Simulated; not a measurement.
# Ru2Ti2Ge2, PBE +U: a self-consistent calculation at fixed positions

Program: an electronic-structure code (development build), plane waves with its own PAW datasets. The cell is a known structure type with other elements put in, at an estimated volume. It was generated, and needn't be a real material.

## Input

Lengths are in Å, energies in eV and positions fractional. Keys for the starting density, mixing and convergence are left out.

```yaml
crystal:
  lattice:
    - [3.879516, 0.0, 0.0]
    - [0.0, 3.879516, 0.0]
    - [0.0, 0.0, 6.667631]
  atoms:
    - { symbol: Ru, position: [0.0, 0.0, 0.0], spin: 2.0 }
    - { symbol: Ru, position: [0.5, 0.5, 0.0], spin: 2.0 }
    - { symbol: Ti, position: [0.5, 0.0, 0.6616], spin: 1.0 }
    - { symbol: Ti, position: [0.0, 0.5, 0.3384], spin: 1.0 }
    - { symbol: Ge, position: [0.5, 0.0, 0.2197], spin: 0.0 }
    - { symbol: Ge, position: [0.0, 0.5, 0.7803], spin: 0.0 }
kpoints:
  mp_grid: { grid: [5, 5, 3], shift: [0.0, 0.0, 0.5] }
magnetization:
  spin_polarized: true
  magnetic_field: -99.13
scf:
  occupations: { method: cold, width: 0.0364 }
hamiltonian:
  pseudopotentials: { kind: paw }
  xc: pbe
  hubbard:
    projectors: all-electron-ortho-atomic
    sites:
      - { species: Ru, l: d, u_eff: 3.46 }
      - { species: Ti, l: d, u_eff: 3.8 }
basis:
  ecutwfc: 420
```

## Result

- Free energy: -25336.0195 eV per cell, -4222.6699 eV per atom (its zero depends on the PAW datasets)
- Energy extrapolated to zero smearing: -25336.0193 eV per cell
- Valence electrons: 84
- k-points at the start of the run: 38 (the crystal's symmetry wasn't imposed)
- Spin: collinear
- Total spin moment of the cell: about -0.6 μB

Electrons near each atom are the smooth valence density's integral over a sphere (radii in Å: Ru 1.40, Ti 1.40, Ge 1.40). The spheres may overlap, only waves up to 11 Å⁻¹ are summed, and the values aren't ionic charges. The spin moments are the program's own, from other spheres that don't overlap.

| Atom | Electrons | Spin moment, μB |
|---|---|---|
| Ru 1 | 15.60 | -0.36 |
| Ru 2 | 15.60 | -0.18 |
| Ti 3 | 10.61 | 1.44 |
| Ti 4 | 10.60 | -1.43 |
| Ge 5 | 13.53 | 0.04 |
| Ge 6 | 13.53 | -0.02 |

Long-wave Fourier components of the smooth valence density, as its integral over the cell times exp(-iG·r), in electrons:

| h k l | d, Å | Re | Im |
|---|---|---|---|
| 0 0 1 | 6.668 | 22.5 | 0.00 |
| 0 1 1 | 3.353 | -0.01 | -6.85 |
| 0 1 -1 | 3.353 | 0.00 | 6.84 |
| 1 0 1 | 3.353 | 0.00 | 6.84 |
| 1 0 -1 | 3.353 | 0.00 | -6.84 |
| 0 0 2 | 3.334 | -4.80 | 0.00 |
| 1 1 0 | 2.743 | -14.0 | -0.04 |
| 1 -1 0 | 2.743 | -14.0 | 0.04 |
| 1 1 1 | 2.537 | 19.7 | 0.05 |
| 1 1 -1 | 2.537 | 19.7 | 0.06 |
| 1 -1 1 | 2.537 | 19.7 | -0.06 |
| 1 -1 -1 | 2.537 | 19.7 | -0.05 |
| 0 1 2 | 2.529 | 0.02 | -17.6 |
| 0 1 -2 | 2.529 | -0.02 | 17.6 |

A later search on this cell and these settings reached a state 1.8 meV per atom lower, so the state above isn't the ground state.
